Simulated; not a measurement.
# I6Y2, PBE0: a self-consistent calculation at fixed positions

Program: an electronic-structure code (development build), plane waves with its own PAW datasets. The cell is strained, with displaced atoms. It was generated, and needn't be a real material.

## Input

Lengths are in Å, energies in eV and positions fractional. Keys for the starting density, mixing and convergence are left out.

```yaml
crystal:
  lattice:
    - [7.555939, -0.317023, 0.134371]
    - [-4.052519, 6.708151, 0.109988]
    - [-3.744563, 2.531922, 7.209945]
  atoms:
    - { symbol: I, position: [0.096974, 0.607593, 0.242258] }
    - { symbol: I, position: [0.399586, 0.208909, 0.247853] }
    - { symbol: I, position: [0.741542, 0.942314, 0.245395] }
    - { symbol: I, position: [0.917647, 0.448804, 0.748526] }
    - { symbol: I, position: [0.587484, 0.776919, 0.74684] }
    - { symbol: I, position: [0.327914, 0.116991, 0.739708] }
    - { symbol: "Y", position: [0.185684, 0.837191, 0.508212] }
    - { symbol: "Y", position: [0.813148, 0.144814, 0.505386] }
kpoints:
  mp_grid: { grid: [2, 2, 2], shift: [0, 0, 0] }
magnetization:
  spin_polarized: false
scf:
  occupations: { method: gaussian, width: 0.0174 }
hamiltonian:
  pseudopotentials: { kind: paw }
  xc: pbe0
basis:
  ecutwfc: 420
```

## Result

The hybrid ran on the mesh above. Its free energy and density were then corrected to a 3×3×3 mesh, by adding the change that a PBE run showed between the two meshes.

- Free energy: -52812.9316 eV per cell, -6601.6165 eV per atom (its zero depends on the PAW datasets)
- Valence electrons: 124
- k-points at the start of the run: 8
- Spin: not polarised

Electrons near each atom are the smooth valence density's integral over a sphere (radii in Å: I 1.40, Y 1.40). The spheres may overlap, only waves up to 11 Å⁻¹ are summed, and the values aren't ionic charges.

| Atom | Electrons |
|---|---|
| I 1 | 15.11 |
| I 2 | 15.19 |
| I 3 | 15.10 |
| I 4 | 15.14 |
| I 5 | 15.22 |
| I 6 | 15.10 |
| Y 7 | 8.76 |
| Y 8 | 8.68 |

Long-wave Fourier components of the smooth valence density, as the integral over the cell of the density times exp(-iG·r), in electrons:

| h k l | d, Å | Re | Im |
|---|---|---|---|
| 0 0 1 | 7.206 | -18.4 | 0.69 |
| 1 -1 -1 | 6.457 | 5.54 | 1.39 |
| 0 1 0 | 6.153 | 15.3 | 0.77 |
| 1 0 0 | 6.142 | -0.59 | -0.52 |
| 1 -1 0 | 5.757 | -19.1 | -3.72 |
| 0 1 1 | 5.729 | -10.0 | -5.90 |
| 1 0 -1 | 5.306 | -1.18 | 6.05 |
| 1 0 1 | 4.226 | -8.04 | -4.59 |
| 1 -1 -2 | 4.214 | 2.63 | 2.73 |
| 0 1 -1 | 4.053 | -8.29 | 5.48 |
| 1 -2 -1 | 3.914 | -17.2 | -5.24 |
| 2 -1 -1 | 3.766 | -15.0 | -1.20 |
| 0 1 2 | 3.700 | 3.07 | -1.13 |
| 1 -1 1 | 3.655 | 8.44 | -0.43 |

This state isn't known to be the ground state.
